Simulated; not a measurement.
# YAg2, PBE: a self-consistent calculation at fixed positions

Program: an electronic-structure code (development build), plane waves with its own PAW datasets. The cell is a known structure type with other elements put in, at an estimated volume. It was generated, and needn't be a real material.

## Input

Lengths are in Å, energies in eV and positions fractional. Keys for the starting density, mixing and convergence are left out.

```yaml
crystal:
  lattice:
    - [4.576809, 0.0, 0.0]
    - [-2.288405, 3.963636, 0.0]
    - [0.0, 0.0, 3.392077]
  atoms:
    - { symbol: "Y", position: [0.0, 0.0, 0.0] }
    - { symbol: Ag, position: [0.3333, 0.6667, 0.5] }
    - { symbol: Ag, position: [0.6666, 0.3333, 0.5] }
kpoints:
  mp_grid: { grid: [5, 5, 5], shift: [0.0, 0.0, 0.5] }
magnetization:
  spin_polarized: false
scf:
  occupations: { method: fermi_dirac, width: 0.1004 }
  lower_state_search: "off"
hamiltonian:
  pseudopotentials: { kind: paw }
  xc: pbe
basis:
  ecutwfc: 420
```

## Result

- Free energy: -19030.5251 eV per cell, -6343.5084 eV per atom (its zero depends on the PAW datasets)
- Energy extrapolated to zero smearing: -19030.4923 eV per cell
- Valence electrons: 49
- k-points at the start of the run: 27
- Spin: not polarised

Electrons near each atom are the smooth valence density's integral over a sphere (radii in Å: Y 1.40, Ag 1.40). The spheres may overlap, only waves up to 11 Å⁻¹ are summed, and the values aren't ionic charges.

| Atom | Electrons |
|---|---|
| Y 1 | 8.85 |
| Ag 2 | 18.26 |
| Ag 3 | 18.26 |

Long-wave Fourier components of the smooth valence density, as the integral over the cell of the density times exp(-iG·r), in electrons:

| h k l | d, Å | Re | Im |
|---|---|---|---|
| 0 1 0 | 3.964 | -8.02 | 0.00 |
| 1 0 0 | 3.964 | -8.03 | 0.00 |
| 1 -1 0 | 3.964 | -8.03 | 0.00 |
| 0 0 1 | 3.392 | -21.5 | 0.00 |
| 0 1 1 | 2.577 | 15.4 | 0.00 |
| 0 1 -1 | 2.577 | 15.4 | 0.00 |
| 1 0 1 | 2.577 | 15.4 | 0.00 |
| 1 0 -1 | 2.577 | 15.4 | 0.00 |
| 1 -1 1 | 2.577 | 15.4 | 0.00 |
| 1 -1 -1 | 2.577 | 15.4 | 0.00 |
| 1 -2 0 | 2.288 | 23.2 | 0.01 |
| 1 1 0 | 2.288 | 23.2 | 0.01 |
| 2 -1 0 | 2.288 | 23.2 | 0.01 |
| 0 2 0 | 1.982 | -5.43 | 0.00 |

This state isn't known to be the ground state.
